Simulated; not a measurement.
# Zn2Yb2Sn2, a composed functional: a self-consistent calculation at fixed positions

Program: an electronic-structure code (development build), plane waves with its own PAW datasets. The cell is a crystal's, with a point defect. It was generated, and needn't be a real material.

## Input

Lengths are in Å, energies in eV and positions fractional. Keys for the starting density, mixing and convergence are left out.

```yaml
crystal:
  lattice:
    - [2.286472, 4.026218, 0.020793]
    - [-2.302615, 4.035539, 0.018864]
    - [0.003102, 0.03682, 7.452451]
  atoms:
    - { symbol: Zn, position: [0.064266, 0.95039, 0.248321] }
    - { symbol: Yb, position: [0.961197, 0.022134, 0.749528] }
    - { symbol: Zn, position: [0.309195, 0.344571, 0.068863] }
    - { symbol: Yb, position: [0.641482, 0.705112, 0.574925] }
    - { symbol: Sn, position: [0.307082, 0.329642, 0.482839] }
    - { symbol: Sn, position: [0.691049, 0.629871, 0.977278] }
kpoints:
  mp_grid: { grid: [3, 3, 1], shift: [0, 0, 0] }
magnetization:
  spin_polarized: false
scf:
  occupations: { method: fermi_dirac, width: 0.1467 }
hamiltonian:
  pseudopotentials: { kind: paw }
  xc: { exchange: pbe, correlation: pbe, exx: { coeff: 0.333 } }
basis:
  ecutwfc: 420
```

## Result

The hybrid ran on the mesh above. Its free energy and density were then corrected to a 5×5×3 mesh, by adding the change that a PBE run showed between the two meshes.

- Free energy: -46275.8988 eV per cell, -7712.6498 eV per atom (its zero depends on the PAW datasets)
- Valence electrons: 100
- k-points at the start of the run: 5
- Spin: not polarised

Electrons near each atom are the smooth valence density's integral over a sphere (radii in Å: Zn 1.40, Yb 1.40, Sn 1.40). The spheres may overlap, only waves up to 11 Å⁻¹ are summed, and the values aren't ionic charges.

| Atom | Electrons |
|---|---|
| Zn 1 | 10.85 |
| Yb 2 | 22.23 |
| Zn 3 | 11.14 |
| Yb 4 | 22.50 |
| Sn 5 | 12.57 |
| Sn 6 | 12.41 |

Long-wave Fourier components of the smooth valence density, as the integral over the cell of the density times exp(-iG·r), in electrons:

| h k l | d, Å | Re | Im |
|---|---|---|---|
| 0 0 1 | 7.452 | -9.73 | 16.9 |
| 1 1 0 | 4.031 | 1.09 | -8.03 |
| 0 1 0 | 3.995 | 5.47 | 9.01 |
| 1 0 0 | 3.981 | 4.53 | 6.53 |
| 0 0 2 | 3.726 | 7.96 | -17.5 |
| 1 1 1 | 3.560 | 15.7 | 11.0 |
| 1 1 -1 | 3.531 | -2.59 | -1.72 |
| 0 1 1 | 3.527 | -9.63 | 1.11 |
| 1 0 1 | 3.520 | -13.0 | 2.14 |
| 0 1 -1 | 3.515 | 5.45 | -15.9 |
| 1 0 -1 | 3.503 | 27.0 | -8.13 |
| 1 1 2 | 2.750 | -44.4 | 3.44 |
| 0 1 2 | 2.731 | -29.9 | 7.48 |
| 1 0 2 | 2.728 | -31.7 | 10.1 |

This state isn't known to be the ground state.
